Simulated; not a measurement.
# Ga2Fe4, r2SCAN: a self-consistent calculation at fixed positions

Program: an electronic-structure code (development build), plane waves with its own PAW datasets. The cell is a known structure type with other elements put in, at an estimated volume. It was generated, and needn't be a real material.

## Input

Lengths are in Å, energies in eV and positions fractional. Keys for the starting density, mixing and convergence are left out.

```yaml
crystal:
  lattice:
    - [0.0, 3.576806, 3.576806]
    - [3.576806, 0.0, 3.576806]
    - [3.576806, 3.576806, 0.0]
  atoms:
    - { symbol: Ga, position: [0.0, 0.0, 0.0] }
    - { symbol: Ga, position: [0.25, 0.25, 0.25] }
    - { symbol: Fe, position: [0.625, 0.625, 0.625] }
    - { symbol: Fe, position: [0.125, 0.625, 0.625] }
    - { symbol: Fe, position: [0.625, 0.625, 0.125] }
    - { symbol: Fe, position: [0.625, 0.125, 0.625] }
kpoints:
  mp_grid: { grid: [4, 4, 4], shift: [0.0, 0.0, 0.0] }
magnetization:
  spin_polarized: false
scf:
  occupations: { method: gaussian, width: 0.0196 }
  lower_state_search: "off"
hamiltonian:
  pseudopotentials: { kind: paw }
  xc: r2scan
basis:
  ecutwfc: 500
```

## Result

- Free energy: -25517.2491 eV per cell, -4252.8749 eV per atom (its zero depends on the PAW datasets)
- Energy extrapolated to zero smearing: -25517.2460 eV per cell
- Valence electrons: 90
- k-points at the start of the run: 8
- Spin: not polarised

Electrons near each atom are the smooth valence density's integral over a sphere (radii in Å: Ga 1.40, Fe 1.40). The spheres may overlap, only waves up to 11 Å⁻¹ are summed, and the values aren't ionic charges.

| Atom | Electrons |
|---|---|
| Ga 1 | 11.79 |
| Ga 2 | 11.79 |
| Fe 3 | 15.61 |
| Fe 4 | 15.61 |
| Fe 5 | 15.61 |
| Fe 6 | 15.61 |

Long-wave Fourier components of the smooth valence density, as its integral over the cell times exp(-iG·r), in electrons:

| h k l | d, Å | Re | Im |
|---|---|---|---|
| 0 0 1 | 4.130 | -8.26 | 8.26 |
| 0 1 0 | 4.130 | -8.26 | 8.26 |
| 1 0 0 | 4.130 | -8.26 | 8.26 |
| 1 1 1 | 4.130 | -8.26 | -8.26 |
| 1 2 1 | 2.529 | 16.3 | 0.00 |
| 2 1 1 | 2.529 | 16.3 | 0.00 |
| 0 1 -1 | 2.529 | 16.3 | 0.00 |
| 1 0 -1 | 2.529 | 16.3 | 0.00 |
| 1 1 2 | 2.529 | 16.3 | 0.00 |
| 1 -1 0 | 2.529 | 16.3 | 0.00 |
| 1 2 2 | 2.157 | 20.0 | -20.0 |
| 2 1 2 | 2.157 | 20.0 | -20.0 |
| 0 1 2 | 2.157 | 20.0 | 20.0 |
| 0 2 1 | 2.157 | 20.0 | 20.0 |

This state isn't known to be the ground state.
